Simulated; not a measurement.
# P2Pd2Sr, r2SCAN: a self-consistent calculation at fixed positions

Program: an electronic-structure code (development build), plane waves with its own PAW datasets. The cell is strained, with displaced atoms. It was generated, and needn't be a real material.

## Input

Lengths are in Å, energies in eV and positions fractional. Keys for the starting density, mixing and convergence are left out.

```yaml
crystal:
  lattice:
    - [-0.063534, 4.264422, 0.011412]
    - [4.172728, -0.063534, -0.180326]
    - [2.261222, 2.087367, -4.841767]
  atoms:
    - { symbol: P, position: [0.427627, 0.366503, 0.236057] }
    - { symbol: P, position: [0.575602, 0.655047, 0.755544] }
    - { symbol: Pd, position: [0.718932, 0.276767, 0.491743] }
    - { symbol: Pd, position: [0.28891, 0.740709, 0.464918] }
    - { symbol: Sr, position: [0.031146, 0.981742, 0.992786] }
kpoints:
  mp_grid: { grid: [5, 5, 4], shift: [0.0, 0.0, 0.5] }
magnetization:
  spin_polarized: false
scf:
  occupations: { method: fermi_dirac }
  lower_state_search: "off"
hamiltonian:
  pseudopotentials: { kind: paw }
  xc: r2scan
basis:
  ecutwfc: 500
```

## Result

- Free energy: -19048.3282 eV per cell, -3809.6656 eV per atom (its zero depends on the PAW datasets)
- Energy extrapolated to zero smearing: -19048.2964 eV per cell
- Valence electrons: 56
- k-points at the start of the run: 50
- Spin: not polarised

Electrons near each atom are the smooth valence density's integral over a sphere (radii in Å: P 1.39, Pd 1.40, Sr 1.40). The spheres may overlap, only waves up to 11 Å⁻¹ are summed, and the values aren't ionic charges.

| Atom | Electrons |
|---|---|
| P 1 | 5.16 |
| P 2 | 4.93 |
| Pd 3 | 17.75 |
| Pd 4 | 17.68 |
| Sr 5 | 8.19 |

Long-wave Fourier components of the smooth valence density, as the integral over the cell of the density times exp(-iG·r), in electrons:

| h k l | d, Å | Re | Im |
|---|---|---|---|
| 0 0 1 | 4.744 | -22.1 | -3.73 |
| 0 1 1 | 3.937 | 6.90 | 1.60 |
| 1 0 0 | 3.893 | -5.00 | -0.99 |
| 1 0 1 | 3.883 | 6.93 | -0.55 |
| 0 1 0 | 3.694 | -0.44 | 1.07 |
| 1 -1 0 | 3.022 | -14.5 | -1.92 |
| 1 1 1 | 2.934 | -15.2 | -1.65 |
| 0 1 2 | 2.629 | -0.55 | -0.49 |
| 1 -1 -1 | 2.628 | 23.7 | -3.31 |
| 1 1 2 | 2.563 | 23.4 | 3.96 |
| 1 0 -1 | 2.544 | 10.4 | -1.87 |
| 1 0 2 | 2.536 | 4.51 | -0.56 |
| 1 -1 1 | 2.477 | 21.3 | 2.18 |
| 1 1 0 | 2.432 | 22.8 | -1.80 |

This state isn't known to be the ground state.
